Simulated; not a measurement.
# Co4Ga4Er4, PBE: a self-consistent calculation at fixed positions

Program: an electronic-structure code (development build), plane waves with its own PAW datasets. The cell matches entry 1525271 of the Crystallography Open Database, at 1.030 times its volume per atom.

## Input

Lengths are in Å, energies in eV and positions fractional. Keys for the starting density, mixing and convergence are left out.

```yaml
crystal:
  lattice:
    - [7.041743, 0.0, 0.0]
    - [0.0, 4.392884, 0.0]
    - [0.0, 0.0, 7.048812]
  atoms:
    - { symbol: Co, position: [0.803, 0.25, 0.608] }
    - { symbol: Co, position: [0.697, 0.75, 0.108] }
    - { symbol: Co, position: [0.303, 0.25, 0.892] }
    - { symbol: Co, position: [0.197, 0.75, 0.392] }
    - { symbol: Ga, position: [0.169, 0.25, 0.576] }
    - { symbol: Ga, position: [0.331, 0.75, 0.076] }
    - { symbol: Ga, position: [0.669, 0.25, 0.924] }
    - { symbol: Ga, position: [0.831, 0.75, 0.424] }
    - { symbol: Er, position: [0.014, 0.25, 0.183] }
    - { symbol: Er, position: [0.486, 0.75, 0.683] }
    - { symbol: Er, position: [0.514, 0.25, 0.317] }
    - { symbol: Er, position: [0.986, 0.75, 0.817] }
kpoints:
  mp_grid: { grid: [3, 4, 3], shift: [0.5, 0.5, 0.0] }
magnetization:
  spin_polarized: false
scf:
  occupations: { method: fermi_dirac }
  lower_state_search: "off"
hamiltonian:
  pseudopotentials: { kind: paw }
  xc: pbe
basis:
  ecutwfc: 420
```

## Result

- Free energy: -83985.5000 eV per cell, -6998.7917 eV per atom (its zero depends on the PAW datasets)
- Energy extrapolated to zero smearing: -83984.3178 eV per cell
- Valence electrons: 208
- k-points at the start of the run: 8
- Spin: not polarised

Electrons near each atom are the smooth valence density's integral over a sphere (radii in Å: Co 1.39, Ga 1.40, Er 1.40). The spheres may overlap, only waves up to 11 Å⁻¹ are summed, and the values aren't ionic charges.

| Atom | Electrons |
|---|---|
| Co 1 | 16.66 |
| Co 2 | 16.66 |
| Co 3 | 16.66 |
| Co 4 | 16.66 |
| Ga 5 | 12.26 |
| Ga 6 | 12.26 |
| Ga 7 | 12.26 |
| Ga 8 | 12.26 |
| Er 9 | 20.08 |
| Er 10 | 20.08 |
| Er 11 | 20.08 |
| Er 12 | 20.08 |

Long-wave Fourier components of the smooth valence density, as its integral over the cell times exp(-iG·r), in electrons:

| h k l | d, Å | Re | Im |
|---|---|---|---|
| 1 0 1 | 4.982 | -4.76 | 0.00 |
| 1 0 -1 | 4.982 | -4.76 | 0.00 |
| 0 1 1 | 3.728 | -6.46 | 0.00 |
| 0 1 -1 | 3.728 | 6.46 | 0.00 |
| 0 0 2 | 3.524 | -8.40 | 0.00 |
| 2 0 0 | 3.521 | -0.83 | 0.00 |
| 1 1 1 | 3.295 | -11.5 | 0.00 |
| 1 1 -1 | 3.295 | -11.5 | 0.00 |
| 1 -1 1 | 3.295 | 11.5 | 0.00 |
| 1 -1 -1 | 3.295 | 11.5 | 0.00 |
| 1 0 2 | 3.152 | 17.4 | 0.00 |
| 1 0 -2 | 3.152 | -17.4 | 0.00 |
| 2 0 1 | 3.150 | -15.0 | 0.00 |
| 2 0 -1 | 3.150 | 15.0 | 0.00 |

This state isn't known to be the ground state.
